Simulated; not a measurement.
# Tl3Pd3Gd3, r2SCAN: a self-consistent calculation at fixed positions

Program: an electronic-structure code (development build), plane waves with its own PAW datasets. The cell is a known structure type with other elements put in, then strained and with its atoms displaced. It was generated, and needn't be a real material.

## Input

Lengths are in Å, energies in eV and positions fractional. Keys for the starting density, mixing and convergence are left out.

```yaml
crystal:
  lattice:
    - [3.963171, 6.887624, -0.00179]
    - [-3.940475, 6.874521, -0.028123]
    - [0.012909, -0.008466, 3.892745]
  atoms:
    - { symbol: Tl, position: [0.242465, 0.774978, 0.001226] }
    - { symbol: Tl, position: [0.773838, 0.003415, 0.994478] }
    - { symbol: Tl, position: [0.011445, 0.244273, 0.059709] }
    - { symbol: Pd, position: [0.994014, 0.982421, 0.402639] }
    - { symbol: Pd, position: [0.336373, 0.358669, 0.031783] }
    - { symbol: Pd, position: [0.653172, 0.654266, 0.076123] }
    - { symbol: Gd, position: [0.631573, 0.405202, 0.468004] }
    - { symbol: Gd, position: [0.4041, 0.978818, 0.460143] }
    - { symbol: Gd, position: [0.016981, 0.56848, 0.508363] }
kpoints:
  mp_grid: { grid: [3, 3, 5], shift: [0.5, 0.5, 0.5] }
magnetization:
  spin_polarized: false
scf:
  occupations: { method: gaussian, width: 0.074 }
  lower_state_search: standard
hamiltonian:
  pseudopotentials: { kind: paw }
  xc: r2scan
basis:
  ecutwfc: 500
```

## Result

- Free energy: -83351.0784 eV per cell, -9261.2309 eV per atom (its zero depends on the PAW datasets)
- Energy extrapolated to zero smearing: -83351.0682 eV per cell
- Valence electrons: 147
- k-points at the start of the run: 23
- Spin: not polarised

Electrons near each atom are the smooth valence density's integral over a sphere (radii in Å: Tl 1.40, Pd 1.40, Gd 1.40). The spheres may overlap, only waves up to 11 Å⁻¹ are summed, and the values aren't ionic charges.

| Atom | Electrons |
|---|---|
| Tl 1 | 11.56 |
| Tl 2 | 11.57 |
| Tl 3 | 11.51 |
| Pd 4 | 17.83 |
| Pd 5 | 17.26 |
| Pd 6 | 17.41 |
| Gd 7 | 15.92 |
| Gd 8 | 15.86 |
| Gd 9 | 15.83 |

Long-wave Fourier components of the smooth valence density, as its integral over the cell times exp(-iG·r), in electrons:

| h k l | d, Å | Re | Im |
|---|---|---|---|
| 1 1 0 | 6.881 | 7.75 | -5.04 |
| 1 0 0 | 6.864 | 4.02 | 0.07 |
| 0 1 0 | 6.844 | -1.69 | 2.05 |
| 2 1 0 | 3.973 | 17.4 | 19.7 |
| 1 2 0 | 3.962 | 22.4 | -5.33 |
| 1 -1 0 | 3.952 | 13.4 | -5.64 |
| 0 0 1 | 3.893 | 2.90 | -25.1 |
| 2 2 0 | 3.441 | 2.20 | 1.70 |
| 2 0 0 | 3.432 | 9.30 | -2.47 |
| 0 2 0 | 3.422 | 21.0 | 10.1 |
| 0 1 -1 | 3.395 | -6.40 | 2.49 |
| 1 1 -1 | 3.394 | 5.39 | 8.32 |
| 1 0 1 | 3.391 | -6.70 | -4.18 |
| 1 1 1 | 3.382 | -10.6 | -1.47 |

This state isn't known to be the ground state.
